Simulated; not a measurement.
# Nd, r2SCAN: a self-consistent calculation at fixed positions

Program: an electronic-structure code (development build), plane waves with its own PAW datasets. The cell is a known structure type with other elements put in, then strained and with its atoms displaced. It was generated, and needn't be a real material.

## Input

Lengths are in Å, energies in eV and positions fractional. Keys for the starting density, mixing and convergence are left out.

```yaml
crystal:
  lattice:
    - [-2.057983, 2.030989, 2.055247]
    - [2.026852, -2.005743, 1.99887]
    - [2.03341, 1.98117, -2.030002]
  atoms:
    - { symbol: Nd, position: [0.000665, 0.021492, 0.031964] }
kpoints:
  mp_grid: { grid: [6, 6, 6], shift: [0.5, 0.0, 0.0] }
magnetization:
  spin_polarized: false
scf:
  occupations: { method: fermi_dirac, width: 0.042 }
  lower_state_search: standard
hamiltonian:
  pseudopotentials: { kind: paw }
  xc: r2scan
basis:
  ecutwfc: 500
```

## Result

- Free energy: -7342.2198 eV per cell, -7342.2198 eV per atom (its zero depends on the PAW datasets)
- Energy extrapolated to zero smearing: -7342.1863 eV per cell
- Valence electrons: 14
- k-points at the start of the run: 108
- Spin: not polarised

Electrons near each atom are the smooth valence density's integral over a sphere (radii in Å: Nd 1.40). The spheres may overlap, only waves up to 11 Å⁻¹ are summed, and the values aren't ionic charges.

| Atom | Electrons |
|---|---|
| Nd 1 | 11.57 |

Long-wave Fourier components of the smooth valence density, as its integral over the cell times exp(-iG·r), in electrons:

| h k l | d, Å | Re | Im |
|---|---|---|---|
| 1 0 -1 | 2.890 | 6.05 | 1.21 |
| 1 -1 0 | 2.871 | 6.06 | 0.80 |
| 1 0 0 | 2.869 | 6.11 | -0.03 |
| 0 1 0 | 2.847 | 5.99 | -0.81 |
| 0 0 1 | 2.837 | 5.89 | -1.20 |
| 0 1 -1 | 2.834 | 6.00 | 0.40 |
| 1 -1 -1 | 2.030 | 3.22 | 1.11 |
| 1 1 -1 | 2.027 | 3.38 | 0.21 |
| 1 -1 1 | 2.006 | 3.29 | -0.23 |
| 2 -1 -1 | 1.672 | 1.69 | 0.57 |
| 2 0 -1 | 1.671 | 1.74 | 0.34 |
| 2 -1 0 | 1.661 | 1.72 | 0.22 |
| 1 0 -2 | 1.652 | 1.55 | 0.65 |
| 1 1 -2 | 1.651 | 1.62 | 0.44 |

This state isn't known to be the ground state.
